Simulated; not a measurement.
# B3BiO6, PBE: a self-consistent calculation at fixed positions

Program: an electronic-structure code (development build), plane waves with its own PAW datasets. The cell is strained, with displaced atoms. It was generated, and needn't be a real material.

## Input

Lengths are in Å, energies in eV and positions fractional. Keys for the starting density, mixing and convergence are left out.

```yaml
crystal:
  lattice:
    - [3.508242, 2.569608, -0.013043]
    - [3.52443, -2.592679, 0.039161]
    - [1.708796, 0.059849, -5.959543]
  atoms:
    - { symbol: B, position: [0.722561, 0.292732, 0.510695] }
    - { symbol: B, position: [0.330963, 0.241505, 0.285669] }
    - { symbol: B, position: [0.771966, 0.669003, 0.715681] }
    - { symbol: Bi, position: [0.997965, 0.980979, 0.980562] }
    - { symbol: O, position: [0.389814, 0.323595, 0.458533] }
    - { symbol: O, position: [0.69518, 0.606674, 0.556229] }
    - { symbol: O, position: [0.449147, 0.083812, 0.105357] }
    - { symbol: O, position: [0.921486, 0.529569, 0.878963] }
    - { symbol: O, position: [0.837949, 0.050009, 0.684133] }
    - { symbol: O, position: [0.957805, 0.199336, 0.307604] }
kpoints:
  mp_grid: { grid: [5, 4, 3], shift: [0.5, 0.0, 0.0] }
magnetization:
  spin_polarized: false
scf:
  occupations: { method: fermi_dirac }
  lower_state_search: "off"
hamiltonian:
  pseudopotentials: { kind: paw }
  xc: pbe
basis:
  ecutwfc: 420
```

## Result

- Free energy: -16271.9590 eV per cell, -1627.1959 eV per atom (its zero depends on the PAW datasets)
- Energy extrapolated to zero smearing: -16271.9590 eV per cell
- Valence electrons: 60
- k-points at the start of the run: 31
- Spin: not polarised

Electrons near each atom are the smooth valence density's integral over a sphere (radii in Å: B 1.15, Bi 1.40, O 0.95). The spheres may overlap, only waves up to 11 Å⁻¹ are summed, and the values aren't ionic charges.

| Atom | Electrons |
|---|---|
| B 1 | 5.26 |
| B 2 | 4.97 |
| B 3 | 5.71 |
| Bi 4 | 12.80 |
| O 5 | 6.01 |
| O 6 | 6.16 |
| O 7 | 5.87 |
| O 8 | 5.97 |
| O 9 | 5.96 |
| O 10 | 5.87 |

Long-wave Fourier components of the smooth valence density, as the integral over the cell of the density times exp(-iG·r), in electrons:

| h k l | d, Å | Re | Im |
|---|---|---|---|
| 0 0 1 | 5.965 | 2.38 | 2.38 |
| 0 1 0 | 4.128 | 8.46 | -10.3 |
| 1 0 0 | 4.080 | 10.9 | 10.2 |
| 1 0 1 | 3.693 | 1.05 | 1.93 |
| 0 1 1 | 3.659 | 2.69 | 1.27 |
| 1 1 0 | 3.384 | 1.91 | -0.16 |
| 1 1 1 | 3.362 | -0.52 | 2.31 |
| 0 1 -1 | 3.180 | 20.9 | 7.92 |
| 1 0 -1 | 3.116 | 19.6 | -9.59 |
| 0 0 2 | 2.982 | 8.91 | 0.87 |
| 1 1 -1 | 2.650 | 1.57 | -0.43 |
| 1 0 2 | 2.647 | 1.07 | 7.18 |
| 1 1 2 | 2.619 | 3.19 | 3.21 |
| 0 1 2 | 2.609 | 2.49 | -4.26 |

This state isn't known to be the ground state.
